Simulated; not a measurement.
# Fe2Au, PBE: a self-consistent calculation at fixed positions

Program: an electronic-structure code (development build), plane waves with its own PAW datasets. The cell is a known structure type with other elements put in, at an estimated volume. It was generated, and needn't be a real material.

## Input

Lengths are in Å, energies in eV and positions fractional. Keys for the starting density, mixing and convergence are left out.

```yaml
crystal:
  lattice:
    - [2.63803115, 0.0, 0.0]
    - [-1.31901557, 2.28460199, 0.0]
    - [0.0, 0.0, 6.46169901]
  atoms:
    - { symbol: Fe, position: [0.0, 0.0, 0.0], spin: 3.65, spin_axis: [0.0, 0.0, 1.0] }
    - { symbol: Fe, position: [0.333333333, 0.666666667, 0.333333333], spin: 3.65, spin_axis: [1.0, 0.0, 0.0] }
    - { symbol: Au, position: [0.666666667, 0.333333333, 0.666666667] }
kpoints:
  mp_grid: { grid: [8, 8, 3], shift: [0.0, 0.0, 0.5] }
magnetization:
  noncollinear: true
  spin_orbit: false
scf:
  occupations: { method: fermi_dirac, width: 0.0319 }
hamiltonian:
  pseudopotentials: { kind: paw }
  xc: pbe
basis:
  ecutwfc: 420
```

## Result

The moments were held by a constraint that the input above leaves out: spin_locking {"lock_directions": true}.

- Free energy: -22109.0729 eV per cell, -7369.6910 eV per atom (its zero depends on the PAW datasets)
- Energy extrapolated to zero smearing: -22109.0683 eV per cell
- Valence electrons: 51
- k-points at the start of the run: 25
- Spin: spinor wavefunctions
- Total spin moment of the cell: about (2.6, 0.0, 2.6) μB

Electrons near each atom are the smooth valence density's integral over a sphere (radii in Å: Fe 1.40, Au 1.40). The spheres may overlap, only waves up to 11 Å⁻¹ are summed, and the values aren't ionic charges. The spin moments are the program's own, under a smooth weight round each atom that overlaps its neighbours', so an atom can show some of a neighbour's spin and they needn't add up to the total.

| Atom | Electrons | Spin moment (x, y, z), μB |
|---|---|---|
| Fe 1 | 15.74 | 0.01, 0.00, 2.45 |
| Fe 2 | 15.74 | 2.45, 0.00, 0.01 |
| Au 3 | 18.39 | 0.04, 0.00, 0.04 |

Long-wave Fourier components of the smooth valence density, as its integral over the cell times exp(-iG·r), in electrons:

| h k l | d, Å | Re | Im |
|---|---|---|---|
| 0 0 1 | 6.462 | -1.09 | 1.89 |
| 0 0 2 | 3.231 | -0.27 | -0.47 |
| 0 1 0 | 2.285 | 0.40 | 0.69 |
| 1 0 0 | 2.285 | 0.40 | -0.69 |
| 1 -1 0 | 2.285 | 0.40 | 0.69 |
| 0 1 1 | 2.154 | 25.8 | 0.00 |
| 0 1 -1 | 2.154 | 0.52 | -0.90 |
| 1 0 1 | 2.154 | 0.52 | 0.90 |
| 1 0 -1 | 2.154 | 25.8 | 0.00 |
| 1 -1 1 | 2.154 | 25.8 | 0.00 |
| 1 -1 -1 | 2.154 | 0.52 | -0.90 |
| 0 0 3 | 2.154 | 25.9 | 0.00 |
| 0 1 2 | 1.865 | 0.80 | -1.38 |
| 0 1 -2 | 1.865 | 21.8 | 0.00 |
